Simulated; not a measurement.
# VTm, a composed functional: a self-consistent calculation at fixed positions

Program: an electronic-structure code (development build), plane waves with its own PAW datasets. The cell is a known structure type with other elements put in, at an estimated volume. It was generated, and needn't be a real material.

## Input

Lengths are in Å, energies in eV and positions fractional. Keys for the starting density, mixing and convergence are left out.

```yaml
crystal:
  lattice:
    - [3.356389, 0.0, 0.0]
    - [0.0, 3.356389, 0.0]
    - [0.0, 0.0, 3.356389]
  atoms:
    - { symbol: V, position: [0.0, 0.0, 0.0], spin: 2.0 }
    - { symbol: Tm, position: [0.5, 0.5, 0.5], spin: 2.0 }
kpoints:
  mp_grid: { grid: [5, 5, 5], shift: [0, 0, 0] }
magnetization:
  spin_polarized: true
scf:
  occupations: { method: fermi_dirac }
hamiltonian:
  pseudopotentials: { kind: paw }
  xc:
    exchange: hjs_pbesol
    correlation: pbesol
    exx: { coeff: 0.342, omega: 0.231 }
basis:
  ecutwfc: 420
```

## Result

- Free energy: -15730.1331 eV per cell, -7865.0665 eV per atom (its zero depends on the PAW datasets)
- Energy extrapolated to zero smearing: -15730.1198 eV per cell
- Valence electrons: 36
- k-points at the start of the run: 10
- Spin: collinear
- Total spin moment of the cell: about 5.7 μB

Electrons near each atom are the smooth valence density's integral over a sphere (radii in Å: V 1.40, Tm 1.40). The spheres may overlap, only waves up to 11 Å⁻¹ are summed, and the values aren't ionic charges. The spin moments are the program's own, from other spheres that don't overlap.

| Atom | Electrons | Spin moment, μB |
|---|---|---|
| V 1 | 12.20 | 2.73 |
| Tm 2 | 20.97 | 2.25 |

Long-wave Fourier components of the smooth valence density, as its integral over the cell times exp(-iG·r), in electrons:

| h k l | d, Å | Re | Im |
|---|---|---|---|
| 0 0 1 | 3.356 | -7.56 | 0.00 |
| 0 1 0 | 3.356 | -7.56 | 0.00 |
| 1 0 0 | 3.356 | -7.56 | 0.00 |
| 0 1 1 | 2.373 | 20.1 | 0.00 |
| 0 1 -1 | 2.373 | 20.1 | 0.00 |
| 1 0 1 | 2.373 | 20.1 | 0.00 |
| 1 0 -1 | 2.373 | 20.1 | 0.00 |
| 1 1 0 | 2.373 | 20.1 | 0.00 |
| 1 -1 0 | 2.373 | 20.1 | 0.00 |
| 1 1 1 | 1.938 | -5.59 | 0.00 |
| 1 1 -1 | 1.938 | -5.58 | 0.00 |
| 1 -1 1 | 1.938 | -5.59 | 0.00 |
| 1 -1 -1 | 1.938 | -5.58 | 0.00 |
| 0 0 2 | 1.678 | 13.9 | 0.00 |

This state isn't known to be the ground state. An open f shell has many self-consistent states, and a run often ends in a higher one.
